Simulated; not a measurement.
# SnSe4Rh2Zn, r2SCAN with spin-orbit coupling: a self-consistent calculation at fixed positions

Program: an electronic-structure code (development build), plane waves with its own PAW datasets. The cell is a known structure type with other elements put in, at an estimated volume. It was generated, and needn't be a real material.

## Input

Lengths are in Å, energies in eV and positions fractional. Keys for the starting density, mixing and convergence are left out.

```yaml
crystal:
  lattice:
    - [0.0, 5.717372, 0.0]
    - [5.717372, 0.0, 0.0]
    - [2.858686, 2.858686, -5.697973]
  atoms:
    - { symbol: Sn, position: [0.5, 0.5, 0.0] }
    - { symbol: Se, position: [0.6301, 0.6301, 0.2572] }
    - { symbol: Se, position: [0.3699, 0.8873, 0.7428] }
    - { symbol: Se, position: [0.1127, 0.1127, 0.2572] }
    - { symbol: Se, position: [0.8873, 0.3699, 0.7428] }
    - { symbol: Rh, position: [0.75, 0.25, 0.5] }
    - { symbol: Rh, position: [0.25, 0.75, 0.5] }
    - { symbol: Zn, position: [0.0, 0.0, 0.0] }
kpoints:
  mp_grid: { grid: [4, 4, 3], shift: [0.5, 0.5, 0.5] }
magnetization:
  noncollinear: true
  spin_orbit: true
scf:
  occupations: { method: fermi_dirac }
hamiltonian:
  pseudopotentials: { kind: paw_fr }
  xc: r2scan
basis:
  ecutwfc: 500
```

## Result

- Free energy: -44069.6411 eV per cell, -5508.7051 eV per atom (its zero depends on the PAW datasets)
- Energy extrapolated to zero smearing: -44069.5552 eV per cell
- Valence electrons: 124
- k-points at the start of the run: 16
- Spin: spinor wavefunctions, with every site's spin moment under 0.01 μB

Electrons near each atom are the smooth valence density's integral over a sphere (radii in Å: Sn 1.40, Se 1.40, Rh 1.40, Zn 1.40). The spheres may overlap, only waves up to 11 Å⁻¹ are summed, and the values aren't ionic charges.

| Atom | Electrons |
|---|---|
| Sn 1 | 12.33 |
| Se 2 | 15.22 |
| Se 3 | 15.22 |
| Se 4 | 15.22 |
| Se 5 | 15.22 |
| Rh 6 | 16.29 |
| Rh 7 | 16.29 |
| Zn 8 | 11.37 |

Long-wave Fourier components of the smooth valence density, as its integral over the cell times exp(-iG·r), in electrons:

| h k l | d, Å | Re | Im |
|---|---|---|---|
| 0 0 1 | 5.698 | -9.97 | 0.00 |
| 0 1 0 | 5.110 | 1.29 | 0.00 |
| 0 1 1 | 5.110 | 1.29 | 0.00 |
| 1 0 0 | 5.110 | 1.29 | 0.00 |
| 1 0 1 | 5.110 | 1.29 | 0.00 |
| 1 1 1 | 4.043 | -6.40 | 0.00 |
| 1 -1 0 | 4.043 | -6.40 | 0.00 |
| 1 1 0 | 3.297 | 40.6 | -45.8 |
| 1 1 2 | 3.297 | 40.6 | 45.8 |
| 1 -1 1 | 3.297 | 40.6 | -45.8 |
| 1 -1 -1 | 3.297 | 40.6 | 45.8 |
| 0 1 2 | 3.164 | -1.62 | 0.00 |
| 0 1 -1 | 3.164 | -1.61 | 0.00 |
| 1 0 2 | 3.164 | -1.62 | 0.00 |

This state isn't known to be the ground state.
